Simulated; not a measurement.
# K2Sb2Li2O7, PBE: a self-consistent calculation at fixed positions

Program: an electronic-structure code (development build), plane waves with its own PAW datasets. The cell is a known structure type with other elements put in, then strained and with its atoms displaced. It was generated, and needn't be a real material.

## Input

Lengths are in Å, energies in eV and positions fractional. Keys for the starting density, mixing and convergence are left out.

```yaml
crystal:
  lattice:
    - [5.61083, 0.104772, 0.03737]
    - [-2.71468, 4.97241, -0.120005]
    - [0.053376, -0.167106, 7.902064]
  atoms:
    - { symbol: K, position: [0.344373, 0.648733, 0.595837] }
    - { symbol: K, position: [0.662887, 0.3302, 0.411671] }
    - { symbol: Sb, position: [0.340617, 0.672999, 0.14576] }
    - { symbol: Sb, position: [0.666066, 0.332403, 0.840044] }
    - { symbol: Li, position: [0.980711, 0.003856, 0.206007] }
    - { symbol: Li, position: [0.002145, 0.027383, 0.770343] }
    - { symbol: O, position: [0.19022, 0.825468, 0.292063] }
    - { symbol: O, position: [0.178934, 0.333328, 0.292403] }
    - { symbol: O, position: [0.644988, 0.829889, 0.290267] }
    - { symbol: O, position: [0.830842, 0.160494, 0.6997] }
    - { symbol: O, position: [0.337316, 0.182799, 0.704066] }
    - { symbol: O, position: [0.839728, 0.649476, 0.698746] }
    - { symbol: O, position: [0.008403, 0.009063, 0.00805] }
kpoints:
  mp_grid: { grid: [4, 4, 3], shift: [0.5, 0.0, 0.0] }
magnetization:
  spin_polarized: false
scf:
  occupations: { method: fermi_dirac }
  lower_state_search: "off"
hamiltonian:
  pseudopotentials: { kind: paw }
  xc: pbe
basis:
  ecutwfc: 420
```

## Result

- Free energy: -20420.4968 eV per cell, -1570.8074 eV per atom (its zero depends on the PAW datasets)
- Energy extrapolated to zero smearing: -20420.1875 eV per cell
- Valence electrons: 96
- k-points at the start of the run: 24
- Spin: not polarised

Electrons near each atom are the smooth valence density's integral over a sphere (radii in Å: K 1.40, Sb 1.40, Li 1.40, O 0.95). The spheres may overlap, only waves up to 11 Å⁻¹ are summed, and the values aren't ionic charges.

| Atom | Electrons |
|---|---|
| K 1 | 7.84 |
| K 2 | 7.85 |
| Sb 3 | 13.70 |
| Sb 4 | 13.51 |
| Li 5 | 5.43 |
| Li 6 | 5.34 |
| O 7 | 5.63 |
| O 8 | 5.50 |
| O 9 | 5.63 |
| O 10 | 5.65 |
| O 11 | 5.60 |
| O 12 | 5.55 |
| O 13 | 5.39 |

Long-wave Fourier components of the smooth valence density, as its integral over the cell times exp(-iG·r), in electrons:

| h k l | d, Å | Re | Im |
|---|---|---|---|
| 0 0 1 | 7.896 | -1.03 | 0.58 |
| 0 1 0 | 5.019 | -4.20 | -1.38 |
| 1 0 0 | 4.975 | -5.71 | -0.58 |
| 1 -1 0 | 4.820 | -2.95 | 1.93 |
| 0 1 -1 | 4.318 | -14.8 | 2.97 |
| 1 0 -1 | 4.224 | 22.8 | -2.27 |
| 1 0 1 | 4.194 | -14.3 | 0.00 |
| 1 -1 1 | 4.175 | 21.8 | 1.32 |
| 0 1 1 | 4.158 | 24.2 | -0.53 |
| 1 -1 -1 | 4.056 | -14.9 | 0.03 |
| 0 0 2 | 3.948 | -27.0 | -3.23 |
| 0 1 -2 | 3.168 | -20.4 | 1.16 |
| 1 0 -2 | 3.104 | 16.7 | 0.73 |
| 1 -1 2 | 3.104 | 18.2 | -2.00 |

This state isn't known to be the ground state.
